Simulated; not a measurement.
# Sr2F4H8, PBE: a self-consistent calculation at fixed positions

Program: an electronic-structure code (development build), plane waves with its own PAW datasets. The cell is a known structure type with other elements put in, then strained and with its atoms displaced. It was generated, and needn't be a real material.

## Input

Lengths are in Å, energies in eV and positions fractional. Keys for the starting density, mixing and convergence are left out.

```yaml
crystal:
  lattice:
    - [-0.004496, 5.417494, 0.009285]
    - [5.437459, -0.004496, -0.129004]
    - [2.84558, 2.697208, -5.523001]
  atoms:
    - { symbol: Sr, position: [0.997437, 0.000918, 0.997169] }
    - { symbol: Sr, position: [0.74836, 0.245071, 0.503616] }
    - { symbol: F, position: [0.242613, 0.237813, 0.519463] }
    - { symbol: F, position: [0.996803, 0.489587, 0.017091] }
    - { symbol: F, position: [0.508015, 0.004747, 0.980404] }
    - { symbol: F, position: [0.757997, 0.765237, 0.475516] }
    - { symbol: H, position: [0.866375, 0.697155, 0.594566] }
    - { symbol: H, position: [0.445572, 0.78622, 0.105609] }
    - { symbol: H, position: [0.549574, 0.707134, 0.595079] }
    - { symbol: H, position: [0.451728, 0.117184, 0.09782] }
    - { symbol: H, position: [0.886541, 0.552132, 0.903376] }
    - { symbol: H, position: [0.303077, 0.135842, 0.400299] }
    - { symbol: H, position: [0.209361, 0.547234, 0.900696] }
    - { symbol: H, position: [0.301273, 0.462841, 0.398574] }
kpoints:
  mp_grid: { grid: [4, 4, 4], shift: [0.5, 0.5, 0.5] }
magnetization:
  spin_polarized: false
scf:
  occupations: { method: fermi_dirac }
  lower_state_search: "off"
hamiltonian:
  pseudopotentials: { kind: paw }
  xc: pbe
basis:
  ecutwfc: 420
```

## Result

- Free energy: -10437.3147 eV per cell, -745.5225 eV per atom (its zero depends on the PAW datasets)
- Energy extrapolated to zero smearing: -10437.3004 eV per cell
- Valence electrons: 56
- k-points at the start of the run: 32
- Spin: not polarised

Electrons near each atom are the smooth valence density's integral over a sphere (radii in Å: Sr 1.40, F 0.96, H 0.66). The spheres may overlap, only waves up to 11 Å⁻¹ are summed, and the values aren't ionic charges.

| Atom | Electrons |
|---|---|
| Sr 1 | 8.04 |
| Sr 2 | 8.04 |
| F 3 | 6.87 |
| F 4 | 6.89 |
| F 5 | 6.86 |
| F 6 | 6.89 |
| H 7 | 0.71 |
| H 8 | 0.80 |
| H 9 | 0.85 |
| H 10 | 0.66 |
| H 11 | 0.74 |
| H 12 | 0.70 |
| H 13 | 0.82 |
| H 14 | 0.77 |

Long-wave Fourier components of the smooth valence density, as its integral over the cell times exp(-iG·r), in electrons:

| h k l | d, Å | Re | Im |
|---|---|---|---|
| 0 0 1 | 5.458 | 0.01 | 0.12 |
| 0 1 1 | 4.958 | 5.96 | 6.26 |
| 1 0 0 | 4.859 | 5.79 | 5.85 |
| 1 0 1 | 4.846 | 6.26 | -6.00 |
| 0 1 0 | 4.775 | 6.52 | -5.88 |
| 1 -1 0 | 3.839 | -0.03 | 0.62 |
| 1 1 1 | 3.833 | 0.07 | -0.04 |
| 1 -1 -1 | 3.195 | -13.7 | 0.54 |
| 1 1 2 | 3.184 | -13.7 | -0.14 |
| 1 1 0 | 3.092 | -13.8 | 0.41 |
| 0 1 2 | 3.092 | 3.67 | -3.86 |
| 1 -1 1 | 3.089 | -13.5 | -0.01 |
| 1 0 -1 | 3.026 | 3.97 | -4.20 |
| 1 0 2 | 3.016 | 3.54 | 3.85 |

This state isn't known to be the ground state.
